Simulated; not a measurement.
# RhMn3N, a composed functional: a self-consistent calculation at fixed positions

Program: an electronic-structure code (development build), plane waves with its own PAW datasets. The cell is a known structure type with other elements put in, at an estimated volume. It was generated, and needn't be a real material.

## Input

Lengths are in Å, energies in eV and positions fractional. Keys for the starting density, mixing and convergence are left out.

```yaml
crystal:
  lattice:
    - [3.90389151, 0.0, 0.0]
    - [0.0, 3.90389151, 0.0]
    - [0.0, 0.0, 3.90389151]
  atoms:
    - { symbol: Rh, position: [0.0, 0.0, 0.0], spin: 1.0 }
    - { symbol: Mn, position: [0.0, 0.5, 0.5], spin: -4.5 }
    - { symbol: Mn, position: [0.5, 0.0, 0.5], spin: 4.5 }
    - { symbol: Mn, position: [0.5, 0.5, 0.0], spin: -4.5 }
    - { symbol: "N", position: [0.5, 0.5, 0.5] }
kpoints:
  mp_grid: { grid: [3, 3, 3], shift: [0, 0, 0] }
magnetization:
  spin_polarized: true
scf:
  occupations: { method: fermi_dirac }
hamiltonian:
  pseudopotentials: { kind: paw }
  xc:
    exchange: pbe
    correlation: pbe
    exx: [{ coeff: 0.33, omega: 0.843 }, { coeff: 0.12 }]
basis:
  ecutwfc: 420
```

## Result

The hybrid ran on the mesh above. Its free energy and density were then corrected to a 5×5×5 mesh, by adding the change that a PBE run showed between the two meshes.

- Free energy: -18485.1729 eV per cell, -3697.0346 eV per atom (its zero depends on the PAW datasets)
- Valence electrons: 67
- k-points at the start of the run: 6
- Spin: collinear
- Total spin moment of the cell: about -4.3 μB

Electrons near each atom are the smooth valence density's integral over a sphere (radii in Å: Rh 1.40, Mn 1.40, N 1.02). The spheres may overlap, only waves up to 11 Å⁻¹ are summed, and the values aren't ionic charges. The spin moments are the program's own, from other spheres that don't overlap.

| Atom | Electrons | Spin moment, μB |
|---|---|---|
| Rh 1 | 16.41 | -0.24 |
| Mn 2 | 14.85 | -3.44 |
| Mn 3 | 14.87 | 3.32 |
| Mn 4 | 14.85 | -3.44 |
| N 5 | 5.27 | 0.04 |

Long-wave Fourier components of the smooth valence density, as its integral over the cell times exp(-iG·r), in electrons:

| h k l | d, Å | Re | Im |
|---|---|---|---|
| 0 0 1 | 3.904 | -2.86 | 0.00 |
| 0 1 0 | 3.904 | -2.91 | 0.00 |
| 1 0 0 | 3.904 | -2.86 | 0.00 |
| 0 1 1 | 2.760 | 3.30 | 0.00 |
| 0 1 -1 | 2.760 | 3.30 | 0.00 |
| 1 0 1 | 2.760 | 3.37 | 0.00 |
| 1 0 -1 | 2.760 | 3.37 | 0.00 |
| 1 1 0 | 2.760 | 3.30 | 0.00 |
| 1 -1 0 | 2.760 | 3.30 | 0.00 |
| 1 1 1 | 2.254 | 30.5 | 0.00 |
| 1 1 -1 | 2.254 | 30.5 | 0.00 |
| 1 -1 1 | 2.254 | 30.5 | 0.00 |
| 1 -1 -1 | 2.254 | 30.5 | 0.00 |
| 0 0 2 | 1.952 | 30.5 | 0.00 |

This state isn't known to be the ground state.
